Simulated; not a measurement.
# BaCo2Ge2O8, a composed functional: a self-consistent calculation at fixed positions

Program: an electronic-structure code (development build), plane waves with its own PAW datasets. The cell is a known structure type with other elements put in, at an estimated volume. It was generated, and needn't be a real material.

## Input

Lengths are in Å, energies in eV and positions fractional. Keys for the starting density, mixing and convergence are left out.

```yaml
crystal:
  lattice:
    - [4.95230684, 0.0, 0.0]
    - [-2.47615292, 4.28882436, 0.0]
    - [0.0, -2.85921223, 7.7447965]
  atoms:
    - { symbol: Ba, position: [0.0, 0.0, 0.0] }
    - { symbol: Co, position: [0.17014, 0.34028, 0.51042] }
    - { symbol: Co, position: [0.82986, 0.65972, 0.48958] }
    - { symbol: Ge, position: [0.42524, 0.85058, 0.27582] }
    - { symbol: Ge, position: [0.57476, 0.14942, 0.72418] }
    - { symbol: O, position: [0.35475, 0.7096, 0.06435] }
    - { symbol: O, position: [0.64525, 0.2904, 0.93565] }
    - { symbol: O, position: [0.13106, 0.56702, 0.34428] }
    - { symbol: O, position: [0.77726, 0.90832, 0.34428] }
    - { symbol: O, position: [0.43596, 0.21322, 0.34428] }
    - { symbol: O, position: [0.86894, 0.43298, 0.65572] }
    - { symbol: O, position: [0.22274, 0.09168, 0.65572] }
    - { symbol: O, position: [0.56404, 0.78678, 0.65572] }
kpoints:
  mp_grid: { grid: [4, 5, 3], shift: [0.0, 0.5, 0.5] }
magnetization:
  spin_polarized: false
scf:
  occupations: { method: fermi_dirac }
  lower_state_search: "off"
hamiltonian:
  pseudopotentials: { kind: paw }
  xc:
    exchange: { pbe: { weight: 1.0, kappa: 0.621, mu: 0.2413 } }
    correlation: pbe
basis:
  ecutwfc: 420
```

## Result

- Free energy: -29371.6973 eV per cell, -2259.3613 eV per atom (its zero depends on the PAW datasets)
- Energy extrapolated to zero smearing: -29371.6716 eV per cell
- Valence electrons: 120
- k-points at the start of the run: 31
- Spin: not polarised

Electrons near each atom are the smooth valence density's integral over a sphere (radii in Å: Ba 1.40, Co 1.39, Ge 1.40, O 0.95). The spheres may overlap, only waves up to 11 Å⁻¹ are summed, and the values aren't ionic charges.

| Atom | Electrons |
|---|---|
| Ba 1 | 7.30 |
| Co 2 | 16.68 |
| Co 3 | 16.68 |
| Ge 4 | 16.14 |
| Ge 5 | 16.14 |
| O 6 | 5.78 |
| O 7 | 5.78 |
| O 8 | 5.76 |
| O 9 | 5.76 |
| O 10 | 5.76 |
| O 11 | 5.76 |
| O 12 | 5.76 |
| O 13 | 5.76 |

Long-wave Fourier components of the smooth valence density, as its integral over the cell times exp(-iG·r), in electrons:

| h k l | d, Å | Re | Im |
|---|---|---|---|
| 0 0 1 | 7.745 | -36.4 | 0.00 |
| 1 0 0 | 4.218 | -7.81 | 0.00 |
| 0 1 -1 | 4.218 | -7.81 | 0.00 |
| 1 -1 0 | 4.218 | -7.83 | 0.00 |
| 0 1 0 | 4.023 | 1.93 | 0.00 |
| 1 0 -1 | 4.023 | 1.93 | 0.00 |
| 1 -1 1 | 4.023 | 1.91 | 0.00 |
| 0 0 2 | 3.872 | 7.86 | 0.00 |
| 1 0 1 | 3.450 | -22.4 | 0.00 |
| 1 -1 -1 | 3.450 | -22.4 | 0.00 |
| 0 1 -2 | 3.450 | -22.4 | 0.00 |
| 0 1 1 | 3.152 | 32.8 | 0.00 |
| 1 0 -2 | 3.152 | 32.8 | 0.00 |
| 1 -1 2 | 3.152 | 32.8 | 0.00 |

This state isn't known to be the ground state.
